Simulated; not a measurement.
# Bi2W4Cu2S2, PBE: a self-consistent calculation at fixed positions

Program: an electronic-structure code (development build), plane waves with its own PAW datasets. The cell is a known structure type with other elements put in, then strained and with its atoms displaced. It was generated, and needn't be a real material.

## Input

Lengths are in Å, energies in eV and positions fractional. Keys for the starting density, mixing and convergence are left out.

```yaml
crystal:
  lattice:
    - [3.581135, 0.147278, 0.016137]
    - [1.553342, -5.850631, 0.096943]
    - [-0.034952, 0.119515, -7.919511]
  atoms:
    - { symbol: Bi, position: [0.286548, 0.403378, 0.748878] }
    - { symbol: Bi, position: [0.691597, 0.596276, 0.250398] }
    - { symbol: W, position: [0.354607, 0.295629, 0.450485] }
    - { symbol: W, position: [0.635541, 0.714727, 0.952494] }
    - { symbol: W, position: [0.639712, 0.704869, 0.556444] }
    - { symbol: W, position: [0.354771, 0.298661, 0.057141] }
    - { symbol: Cu, position: [0.010148, 0.000572, 0.4943] }
    - { symbol: Cu, position: [0.020442, 0.986469, 0.994089] }
    - { symbol: S, position: [0.959734, 0.119717, 0.746266] }
    - { symbol: S, position: [0.068653, 0.868354, 0.250032] }
kpoints:
  mp_grid: { grid: [5, 3, 3], shift: [0.5, 0.0, 0.0] }
magnetization:
  spin_polarized: false
scf:
  occupations: { method: methfessel_paxton, width: 0.162 }
  lower_state_search: "off"
hamiltonian:
  pseudopotentials: { kind: paw }
  xc: pbe
basis:
  ecutwfc: 420
```

## Result

- Free energy: -81367.9430 eV per cell, -8136.7943 eV per atom (its zero depends on the PAW datasets)
- Energy extrapolated to zero smearing: -81367.9415 eV per cell
- Valence electrons: 136
- k-points at the start of the run: 23
- Spin: not polarised

Electrons near each atom are the smooth valence density's integral over a sphere (radii in Å: Bi 1.40, W 1.40, Cu 1.40, S 1.32). The spheres may overlap, only waves up to 11 Å⁻¹ are summed, and the values aren't ionic charges.

| Atom | Electrons |
|---|---|
| Bi 1 | 13.52 |
| Bi 2 | 13.53 |
| W 3 | 12.50 |
| W 4 | 12.49 |
| W 5 | 12.44 |
| W 6 | 12.39 |
| Cu 7 | 19.60 |
| Cu 8 | 19.52 |
| S 9 | 5.81 |
| S 10 | 5.83 |

Long-wave Fourier components of the smooth valence density, as its integral over the cell times exp(-iG·r), in electrons:

| h k l | d, Å | Re | Im |
|---|---|---|---|
| 0 0 1 | 7.917 | -0.23 | -0.18 |
| 0 1 0 | 5.907 | 8.75 | 1.92 |
| 0 1 -1 | 4.806 | -5.22 | 1.57 |
| 0 1 1 | 4.667 | 5.89 | 2.71 |
| 0 0 2 | 3.958 | 34.6 | 0.54 |
| 1 0 0 | 3.499 | 9.90 | -4.40 |
| 1 1 0 | 3.345 | 11.7 | -2.37 |
| 0 1 -2 | 3.336 | 33.5 | -1.53 |
| 0 1 2 | 3.243 | 32.6 | 4.30 |
| 1 0 -1 | 3.202 | -6.62 | -2.04 |
| 1 0 1 | 3.199 | 6.00 | 0.32 |
| 1 1 -1 | 3.102 | 5.03 | 1.46 |
| 1 1 1 | 3.061 | -5.18 | -0.71 |
| 0 2 0 | 2.954 | 9.61 | 3.43 |

This state isn't known to be the ground state.
